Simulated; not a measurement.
# CaHg, r2SCAN: a self-consistent calculation at fixed positions

Program: an electronic-structure code (development build), plane waves with its own PAW datasets. The cell is a known structure type with other elements put in, then strained and with its atoms displaced. It was generated, and needn't be a real material.

## Input

Lengths are in Å, energies in eV and positions fractional. Keys for the starting density, mixing and convergence are left out.

```yaml
crystal:
  lattice:
    - [3.729624, -0.017326, 0.04658]
    - [-0.017326, 3.743747, -0.02149]
    - [0.04658, -0.02149, 3.706999]
  atoms:
    - { symbol: Ca, position: [0.483787, 0.484939, 0.500879] }
    - { symbol: Hg, position: [0.99191, 0.97876, 0.00761] }
kpoints:
  mp_grid: { grid: [5, 5, 5], shift: [0.0, 0.0, 0.5] }
magnetization:
  spin_polarized: false
scf:
  occupations: { method: fermi_dirac }
  lower_state_search: "off"
hamiltonian:
  pseudopotentials: { kind: paw }
  xc: r2scan
basis:
  ecutwfc: 500
```

## Result

- Free energy: -15650.7339 eV per cell, -7825.3670 eV per atom (its zero depends on the PAW datasets)
- Energy extrapolated to zero smearing: -15650.7159 eV per cell
- Valence electrons: 30
- k-points at the start of the run: 63
- Spin: not polarised

Electrons near each atom are the smooth valence density's integral over a sphere (radii in Å: Ca 1.40, Hg 1.40). The spheres may overlap, only waves up to 11 Å⁻¹ are summed, and the values aren't ionic charges.

| Atom | Electrons |
|---|---|
| Ca 1 | 8.42 |
| Hg 2 | 18.65 |

Long-wave Fourier components of the smooth valence density, as its integral over the cell times exp(-iG·r), in electrons:

| h k l | d, Å | Re | Im |
|---|---|---|---|
| 0 1 0 | 3.743 | 7.99 | 1.33 |
| 1 0 0 | 3.729 | 8.09 | 0.07 |
| 0 0 1 | 3.706 | 8.08 | -0.67 |
| 1 0 1 | 2.662 | 16.1 | 0.51 |
| 1 -1 0 | 2.654 | 16.1 | -0.88 |
| 0 1 -1 | 2.649 | 15.9 | 2.50 |
| 1 1 0 | 2.630 | 15.7 | 2.98 |
| 0 1 1 | 2.619 | 15.8 | 1.38 |
| 1 0 -1 | 2.596 | 15.7 | 1.59 |
| 1 -1 1 | 2.184 | 4.57 | -1.15 |
| 1 1 1 | 2.155 | 4.55 | 0.40 |
| 1 1 -1 | 2.135 | 4.35 | 1.15 |
| 1 -1 -1 | 2.132 | 4.48 | -0.35 |
| 0 2 0 | 1.872 | 9.85 | 2.44 |

This state isn't known to be the ground state.
